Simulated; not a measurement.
# V2Tl2Tb2O8, a composed functional: a self-consistent calculation at fixed positions

Program: an electronic-structure code (development build), plane waves with its own PAW datasets. The cell is a known structure type with other elements put in, at an estimated volume. It was generated, and needn't be a real material.

## Input

Lengths are in Å, energies in eV and positions fractional. Keys for the starting density, mixing and convergence are left out.

```yaml
crystal:
  lattice:
    - [0.0, 6.531328, 0.0]
    - [6.353712, 0.0, 0.0]
    - [3.176856, 3.265664, -4.918168]
  atoms:
    - { symbol: V, position: [0.637, 0.387, 0.226] }
    - { symbol: V, position: [0.363, 0.613, 0.774] }
    - { symbol: Tl, position: [0.0, 0.0, 0.0] }
    - { symbol: Tl, position: [0.5, 0.0, 0.0] }
    - { symbol: Tb, position: [0.0, 0.0, 0.5] }
    - { symbol: Tb, position: [0.0, 0.5, 0.5] }
    - { symbol: O, position: [0.285, 0.275, 0.45] }
    - { symbol: O, position: [0.765, 0.275, 0.45] }
    - { symbol: O, position: [0.715, 0.725, 0.55] }
    - { symbol: O, position: [0.235, 0.725, 0.55] }
    - { symbol: O, position: [0.25, 0.23, 0.0] }
    - { symbol: O, position: [0.25, 0.77, 0.0] }
    - { symbol: O, position: [0.75, 0.23, 0.0] }
    - { symbol: O, position: [0.75, 0.77, 0.0] }
kpoints:
  mp_grid: { grid: [4, 4, 4], shift: [0.0, 0.0, 0.5] }
magnetization:
  spin_polarized: false
scf:
  occupations: { method: fermi_dirac }
  lower_state_search: "off"
hamiltonian:
  pseudopotentials: { kind: paw }
  xc: { exchange: b88, correlation: lyp }
basis:
  ecutwfc: 420
```

## Result

- Free energy: -53263.4392 eV per cell, -3804.5314 eV per atom (its zero depends on the PAW datasets)
- Energy extrapolated to zero smearing: -53262.9065 eV per cell
- Valence electrons: 138
- k-points at the start of the run: 17
- Spin: not polarised

Electrons near each atom are the smooth valence density's integral over a sphere (radii in Å: V 1.40, Tl 1.40, Tb 1.40, O 0.95). The spheres may overlap, only waves up to 11 Å⁻¹ are summed, and the values aren't ionic charges.

| Atom | Electrons |
|---|---|
| V 1 | 12.46 |
| V 2 | 12.46 |
| Tl 3 | 11.49 |
| Tl 4 | 11.49 |
| Tb 5 | 17.01 |
| Tb 6 | 17.01 |
| O 7 | 5.66 |
| O 8 | 5.66 |
| O 9 | 5.66 |
| O 10 | 5.66 |
| O 11 | 5.67 |
| O 12 | 5.67 |
| O 13 | 5.67 |
| O 14 | 5.67 |

Long-wave Fourier components of the smooth valence density, as its integral over the cell times exp(-iG·r), in electrons:

| h k l | d, Å | Re | Im |
|---|---|---|---|
| 1 0 0 | 5.441 | 16.0 | 0.00 |
| 1 0 1 | 5.441 | -16.0 | 0.00 |
| 0 1 0 | 5.337 | 3.40 | 0.00 |
| 0 1 1 | 5.337 | 3.40 | 0.00 |
| 0 0 1 | 4.918 | -6.61 | 0.00 |
| 1 1 0 | 3.342 | 17.7 | 0.00 |
| 1 -1 1 | 3.342 | -17.7 | 0.00 |
| 1 -1 -1 | 3.342 | 17.7 | 0.00 |
| 1 1 2 | 3.342 | -17.7 | 0.00 |
| 2 0 1 | 3.266 | -27.2 | 0.00 |
| 0 2 1 | 3.177 | 8.02 | 0.00 |
| 1 0 2 | 2.930 | 35.7 | 0.00 |
| 1 0 -1 | 2.930 | -35.7 | 0.00 |
| 0 1 2 | 2.914 | 32.3 | 0.00 |

This state isn't known to be the ground state.
